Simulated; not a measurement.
# Cu2Mo2Se2, PBE: a self-consistent calculation at fixed positions

Program: an electronic-structure code (development build), plane waves with its own PAW datasets. The cell is a known structure type with other elements put in, at an estimated volume. It was generated, and needn't be a real material.

## Input

Lengths are in Å, energies in eV and positions fractional. Keys for the starting density, mixing and convergence are left out.

```yaml
crystal:
  lattice:
    - [2.048324, 3.339187, 0.0]
    - [2.048324, -3.339187, 0.0]
    - [0.0, 0.0, -8.040896]
  atoms:
    - { symbol: Cu, position: [0.4328, 0.5672, 0.7514] }
    - { symbol: Cu, position: [0.5672, 0.4328, 0.2514] }
    - { symbol: Mo, position: [0.995, 0.005, 0.5] }
    - { symbol: Mo, position: [0.005, 0.995, 0.0] }
    - { symbol: Se, position: [0.7859, 0.2141, 0.7516] }
    - { symbol: Se, position: [0.2141, 0.7859, 0.2516] }
kpoints:
  mp_grid: { grid: [5, 5, 3], shift: [0.0, 0.0, 0.0] }
magnetization:
  spin_polarized: false
scf:
  occupations: { method: fermi_dirac }
  lower_state_search: "off"
hamiltonian:
  pseudopotentials: { kind: paw }
  xc: pbe
basis:
  ecutwfc: 420
```

## Result

- Free energy: -34094.6957 eV per cell, -5682.4493 eV per atom (its zero depends on the PAW datasets)
- Energy extrapolated to zero smearing: -34094.5363 eV per cell
- Valence electrons: 98
- k-points at the start of the run: 18
- Spin: not polarised

Electrons near each atom are the smooth valence density's integral over a sphere (radii in Å: Cu 1.40, Mo 1.40, Se 1.40). The spheres may overlap, only waves up to 11 Å⁻¹ are summed, and the values aren't ionic charges.

| Atom | Electrons |
|---|---|
| Cu 1 | 18.90 |
| Cu 2 | 18.90 |
| Mo 3 | 12.41 |
| Mo 4 | 12.41 |
| Se 5 | 15.50 |
| Se 6 | 15.50 |

Long-wave Fourier components of the smooth valence density, as its integral over the cell times exp(-iG·r), in electrons:

| h k l | d, Å | Re | Im |
|---|---|---|---|
| 0 0 2 | 4.020 | -37.9 | 1.07 |
| 0 1 0 | 3.492 | -5.30 | 0.00 |
| 1 0 0 | 3.492 | -5.30 | 0.00 |
| 1 -1 0 | 3.339 | 16.5 | 0.00 |
| 0 1 1 | 3.203 | 9.79 | 0.40 |
| 0 1 -1 | 3.203 | -9.79 | 0.40 |
| 1 0 1 | 3.203 | -9.79 | -0.40 |
| 1 0 -1 | 3.203 | 9.79 | -0.40 |
| 1 -1 1 | 3.084 | -31.7 | -0.70 |
| 1 -1 -1 | 3.084 | 31.7 | -0.70 |
| 0 1 2 | 2.636 | 33.6 | -0.35 |
| 0 1 -2 | 2.636 | 33.6 | 0.35 |
| 1 0 2 | 2.636 | 33.6 | -0.35 |
| 1 0 -2 | 2.636 | 33.6 | 0.35 |

This state isn't known to be the ground state.
